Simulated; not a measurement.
# C5NH13, PBE: a self-consistent calculation at fixed positions

Program: an electronic-structure code (development build), plane waves with its own PAW datasets. The system is an isolated atom, molecule or cluster in a periodic box.

## Input

Lengths are in Å, energies in eV and positions fractional. Keys for the starting density, mixing and convergence are left out.

```yaml
crystal:
  lattice:
    - [12.680252, 0.0, 0.0]
    - [0.0, 12.114031, 0.0]
    - [0.0, 0.0, 12.159589]
  atoms:
    - { symbol: C, position: [0.454437393, 0.492517472, 0.449383726] }
    - { symbol: C, position: [0.412564388, 0.387183644, 0.400109849] }
    - { symbol: "N", position: [0.37403972, 0.530101412, 0.527771403] }
    - { symbol: C, position: [0.564201304, 0.466642045, 0.498025449] }
    - { symbol: C, position: [0.612155973, 0.577479768, 0.532032649] }
    - { symbol: C, position: [0.564563387, 0.633206537, 0.629163132] }
    - { symbol: H, position: [0.463318766, 0.563396345, 0.393608003] }
    - { symbol: H, position: [0.332494092, 0.398758658, 0.366566705] }
    - { symbol: H, position: [0.457795039, 0.361366233, 0.315859789] }
    - { symbol: H, position: [0.413480329, 0.317047662, 0.454412381] }
    - { symbol: H, position: [0.355768367, 0.455689481, 0.589459499] }
    - { symbol: H, position: [0.302890273, 0.53882392, 0.498047384] }
    - { symbol: H, position: [0.59645035, 0.41711645, 0.452697738] }
    - { symbol: H, position: [0.538446824, 0.429038507, 0.578154177] }
    - { symbol: H, position: [0.697109727, 0.552008281, 0.544558309] }
    - { symbol: H, position: [0.603455202, 0.626848549, 0.463480484] }
    - { symbol: H, position: [0.500047005, 0.666510695, 0.611088461] }
    - { symbol: H, position: [0.622583346, 0.682952338, 0.661803197] }
    - { symbol: H, position: [0.548986404, 0.571818851, 0.684140211] }
kpoints:
  mp_grid: { grid: [1, 1, 1], shift: [0.0, 0.0, 0.0] }
magnetization:
  spin_polarized: false
scf:
  occupations: { method: fixed }
  lower_state_search: "off"
hamiltonian:
  pseudopotentials: { kind: paw }
  xc: pbe
basis:
  ecutwfc: 420
```

## Result

- Free energy: -1845.2814 eV per cell, -97.1201 eV per atom (its zero depends on the PAW datasets)
- Valence electrons: 38
- k-points at the start of the run: 1
- Spin: not polarised

Electrons near each atom are the smooth valence density's integral over a sphere (radii in Å: C 1.06, N 1.02, H 0.66). The spheres may overlap, only waves up to 11 Å⁻¹ are summed, and the values aren't ionic charges.

| Atom | Electrons |
|---|---|
| C 1 | 4.75 |
| C 2 | 4.56 |
| N 3 | 5.35 |
| C 4 | 4.82 |
| C 5 | 4.74 |
| C 6 | 5.02 |
| H 7 | 0.88 |
| H 8 | 0.87 |
| H 9 | 0.75 |
| H 10 | 0.89 |
| H 11 | 0.72 |
| H 12 | 1.05 |
| H 13 | 1.14 |
| H 14 | 0.85 |
| H 15 | 0.84 |
| H 16 | 0.97 |
| H 17 | 1.10 |
| H 18 | 0.96 |
| H 19 | 0.98 |

Long-wave Fourier components of the smooth valence density, as its integral over the cell times exp(-iG·r), in electrons:

| h k l | d, Å | Re | Im |
|---|---|---|---|
| 1 0 0 | 12.680 | -30.2 | -1.24 |
| 0 0 1 | 12.160 | -31.8 | 1.54 |
| 0 1 0 | 12.114 | -31.0 | 2.59 |
| 1 0 1 | 8.776 | 21.0 | 0.11 |
| 1 0 -1 | 8.776 | 29.1 | 2.35 |
| 1 1 0 | 8.759 | 19.8 | -0.28 |
| 1 -1 0 | 8.759 | 29.1 | 3.48 |
| 0 1 1 | 8.582 | 19.9 | -2.69 |
| 0 1 -1 | 8.582 | 33.1 | -1.03 |
| 1 1 1 | 7.107 | -9.28 | 0.04 |
| 1 1 -1 | 7.107 | -25.5 | -0.49 |
| 1 -1 1 | 7.107 | -26.8 | -1.93 |
| 1 -1 -1 | 7.107 | -21.3 | -3.36 |
| 2 0 0 | 6.340 | 13.0 | 0.78 |

This state isn't known to be the ground state.
